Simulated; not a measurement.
# Hg2Se4Co4, PBE: a self-consistent calculation at fixed positions

Program: an electronic-structure code (development build), plane waves with its own PAW datasets. The cell is a crystal's, with a point defect. It was generated, and needn't be a real material.

## Input

Lengths are in Å, energies in eV and positions fractional. Keys for the starting density, mixing and convergence are left out.

```yaml
crystal:
  lattice:
    - [0.021622, 7.784024, -0.026496]
    - [3.87043, 0.010811, -0.002211]
    - [1.944498, 1.974648, -6.777923]
  atoms:
    - { symbol: Hg, position: [0.985768, 0.99169, 0.011345], spin: 0.0 }
    - { symbol: Hg, position: [0.499248, 0.965377, 0.009282], spin: 0.0 }
    - { symbol: Se, position: [0.160909, 0.338675, 0.275603], spin: 0.0 }
    - { symbol: Co, position: [0.670724, 0.36619, 0.322946], spin: 3.0 }
    - { symbol: Se, position: [0.328034, 0.686881, 0.709516], spin: 0.0 }
    - { symbol: Se, position: [0.852258, 0.629456, 0.672222], spin: 0.0 }
    - { symbol: Se, position: [0.370202, 0.235488, 0.511642], spin: 0.0 }
    - { symbol: Co, position: [0.883131, 0.255969, 0.495973], spin: 3.0 }
    - { symbol: Co, position: [0.121604, 0.710731, 0.528248], spin: 3.0 }
    - { symbol: Co, position: [0.630118, 0.706454, 0.523102], spin: 3.0 }
kpoints:
  mp_grid: { grid: [3, 5, 3], shift: [0.0, 0.5, 0.5] }
magnetization:
  spin_polarized: true
scf:
  occupations: { method: fermi_dirac }
hamiltonian:
  pseudopotentials: { kind: paw }
  xc: pbe
total_charge: 2
basis:
  ecutwfc: 420
```

## Result

- Free energy: -70025.7858 eV per cell, -7002.5786 eV per atom (its zero depends on the PAW datasets)
- Energy extrapolated to zero smearing: -70025.6394 eV per cell
- Valence electrons: 170
- k-points at the start of the run: 23
- Spin: collinear
- Total spin moment of the cell: about 3.9 μB

Electrons near each atom are the smooth valence density's integral over a sphere (radii in Å: Hg 1.40, Se 1.40, Co 1.39). The spheres may overlap, only waves up to 11 Å⁻¹ are summed, and the values aren't ionic charges. The spin moments are the program's own, from other spheres that don't overlap.

| Atom | Electrons | Spin moment, μB |
|---|---|---|
| Hg 1 | 18.36 | 0.02 |
| Hg 2 | 18.37 | 0.01 |
| Se 3 | 14.88 | -0.01 |
| Co 4 | 16.37 | 1.99 |
| Se 5 | 15.21 | 0.01 |
| Se 6 | 15.50 | -0.01 |
| Se 7 | 15.22 | 0.00 |
| Co 8 | 16.92 | 0.98 |
| Co 9 | 16.93 | -0.85 |
| Co 10 | 16.71 | 1.65 |

Long-wave Fourier components of the smooth valence density, as its integral over the cell times exp(-iG·r), in electrons:

| h k l | d, Å | Re | Im |
|---|---|---|---|
| 1 0 0 | 7.467 | 4.48 | 2.48 |
| 0 0 1 | 6.770 | -45.5 | 1.80 |
| 1 0 1 | 5.915 | 0.99 | -6.15 |
| 1 0 -1 | 4.432 | -6.33 | -5.15 |
| 2 0 1 | 3.747 | -1.15 | 3.32 |
| 2 0 0 | 3.734 | 6.42 | 0.29 |
| 0 1 1 | 3.722 | 3.88 | 2.36 |
| 0 1 0 | 3.720 | -6.36 | 4.24 |
| 1 0 2 | 3.474 | -4.51 | 2.88 |
| 1 1 1 | 3.447 | -2.00 | 4.20 |
| 1 -1 0 | 3.431 | -5.57 | -1.16 |
| 0 0 2 | 3.385 | 41.5 | -14.0 |
| 1 1 0 | 3.237 | 0.67 | -9.19 |
| 1 -1 -1 | 3.227 | 1.50 | 16.1 |

This state isn't known to be the ground state.
